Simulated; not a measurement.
# OsF6H, PBEsol: a self-consistent calculation at fixed positions

Program: an electronic-structure code (development build), plane waves with its own PAW datasets. The cell is a known structure type with other elements put in, at an estimated volume. It was generated, and needn't be a real material.

## Input

Lengths are in Å, energies in eV and positions fractional. Keys for the starting density, mixing and convergence are left out.

```yaml
crystal:
  lattice:
    - [4.50359, 0.0, 0.0]
    - [-0.56289, 4.468272, 0.0]
    - [-0.56289, -0.638245, 4.42246]
  atoms:
    - { symbol: Os, position: [0.0, 0.0, 0.0] }
    - { symbol: F, position: [0.717, 0.789, 0.103] }
    - { symbol: F, position: [0.103, 0.717, 0.789] }
    - { symbol: F, position: [0.789, 0.103, 0.717] }
    - { symbol: F, position: [0.283, 0.211, 0.897] }
    - { symbol: F, position: [0.897, 0.283, 0.211] }
    - { symbol: F, position: [0.211, 0.897, 0.283] }
    - { symbol: H, position: [0.5, 0.5, 0.5] }
kpoints:
  mp_grid: { grid: [4, 4, 4], shift: [0.5, 0.5, 0.5] }
magnetization:
  spin_polarized: false
scf:
  occupations: { method: fermi_dirac }
  lower_state_search: "off"
hamiltonian:
  pseudopotentials: { kind: paw }
  xc: pbesol
basis:
  ecutwfc: 420
```

## Result

- Free energy: -16054.8314 eV per cell, -2006.8539 eV per atom (its zero depends on the PAW datasets)
- Energy extrapolated to zero smearing: -16054.6971 eV per cell
- Valence electrons: 59
- k-points at the start of the run: 12
- Spin: not polarised

Electrons near each atom are the smooth valence density's integral over a sphere (radii in Å: Os 1.40, F 0.96, H 0.66). The spheres may overlap, only waves up to 11 Å⁻¹ are summed, and the values aren't ionic charges.

| Atom | Electrons |
|---|---|
| Os 1 | 20.60 |
| F 2 | 6.97 |
| F 3 | 6.97 |
| F 4 | 6.97 |
| F 5 | 6.97 |
| F 6 | 6.97 |
| F 7 | 6.97 |
| H 8 | 0.45 |

Long-wave Fourier components of the smooth valence density, as its integral over the cell times exp(-iG·r), in electrons:

| h k l | d, Å | Re | Im |
|---|---|---|---|
| 0 1 0 | 4.423 | 21.1 | 0.00 |
| 1 0 0 | 4.423 | 21.1 | 0.00 |
| 0 0 1 | 4.423 | 21.1 | 0.00 |
| 0 1 -1 | 3.378 | 7.62 | 0.00 |
| 1 0 -1 | 3.378 | 7.62 | 0.00 |
| 1 -1 0 | 3.378 | 7.62 | 0.00 |
| 1 1 0 | 2.925 | 11.4 | 0.00 |
| 0 1 1 | 2.925 | 11.4 | 0.00 |
| 1 0 1 | 2.925 | 11.4 | 0.00 |
| 1 1 -1 | 2.684 | 13.6 | 0.00 |
| 1 -1 1 | 2.684 | 13.6 | 0.00 |
| 1 -1 -1 | 2.684 | 13.6 | 0.00 |
| 1 1 1 | 2.252 | -14.8 | 0.00 |
| 0 2 0 | 2.211 | -6.86 | 0.00 |

This state isn't known to be the ground state.
